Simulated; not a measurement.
# SmBa2SbO6, PBE: a self-consistent calculation at fixed positions

Program: an electronic-structure code (development build), plane waves with its own PAW datasets. The cell is disordered. It was generated, and needn't be a real material.

## Input

Lengths are in Å, energies in eV and positions fractional. Keys for the starting density, mixing and convergence are left out.

```yaml
crystal:
  lattice:
    - [4.568465, 0.007769, 0.818827]
    - [-0.012997, 5.569306, 0.703737]
    - [-1.477882, -0.052749, 6.106983]
  atoms:
    - { symbol: Sm, position: [0.577719, 0.227127, 0.416826] }
    - { symbol: Ba, position: [0.610102, 0.011681, 0.940066] }
    - { symbol: Ba, position: [0.045097, 0.496265, 0.073954] }
    - { symbol: Sb, position: [0.077945, 0.929512, 0.327914] }
    - { symbol: O, position: [0.734066, 0.471021, 0.711157] }
    - { symbol: O, position: [0.079841, 0.35156, 0.48437] }
    - { symbol: O, position: [0.176134, 0.278391, 0.74859] }
    - { symbol: O, position: [0.135449, 0.988078, 0.700949] }
    - { symbol: O, position: [0.616499, 0.674639, 0.376714] }
    - { symbol: O, position: [0.936234, 0.621717, 0.52471] }
kpoints:
  mp_grid: { grid: [4, 3, 3], shift: [0.0, 0.0, 0.5] }
magnetization:
  spin_polarized: false
scf:
  occupations: { method: fermi_dirac }
  lower_state_search: "off"
hamiltonian:
  pseudopotentials: { kind: paw }
  xc: pbe
basis:
  ecutwfc: 420
```

## Result

- Free energy: -30014.8014 eV per cell, -3001.4801 eV per atom (its zero depends on the PAW datasets)
- Energy extrapolated to zero smearing: -30014.3804 eV per cell
- Valence electrons: 87
- k-points at the start of the run: 19
- Spin: not polarised

Electrons near each atom are the smooth valence density's integral over a sphere (radii in Å: Sm 1.40, Ba 1.40, Sb 1.40, O 0.95). The spheres may overlap, only waves up to 11 Å⁻¹ are summed, and the values aren't ionic charges.

| Atom | Electrons |
|---|---|
| Sm 1 | 13.85 |
| Ba 2 | 7.48 |
| Ba 3 | 7.52 |
| Sb 4 | 13.32 |
| O 5 | 5.50 |
| O 6 | 5.56 |
| O 7 | 5.48 |
| O 8 | 5.47 |
| O 9 | 5.46 |
| O 10 | 5.50 |

Long-wave Fourier components of the smooth valence density, as its integral over the cell times exp(-iG·r), in electrons:

| h k l | d, Å | Re | Im |
|---|---|---|---|
| 0 0 1 | 6.230 | -22.3 | -6.00 |
| 0 1 0 | 5.575 | 2.52 | -9.84 |
| 1 0 0 | 4.631 | 11.7 | 1.89 |
| 0 1 1 | 4.416 | 8.70 | -0.41 |
| 0 1 -1 | 3.934 | -4.32 | 9.14 |
| 1 0 -1 | 3.834 | -3.58 | -2.68 |
| 1 1 0 | 3.613 | -3.85 | -1.13 |
| 1 0 1 | 3.610 | -1.07 | -1.46 |
| 1 -1 0 | 3.513 | 0.60 | -15.8 |
| 1 -1 -1 | 3.231 | -2.57 | 12.6 |
| 1 1 1 | 3.161 | 3.18 | -6.82 |
| 0 0 2 | 3.115 | 0.30 | 14.5 |
| 1 1 -1 | 3.091 | -13.3 | 9.63 |
| 1 -1 1 | 2.913 | -7.29 | 13.1 |

This state isn't known to be the ground state.
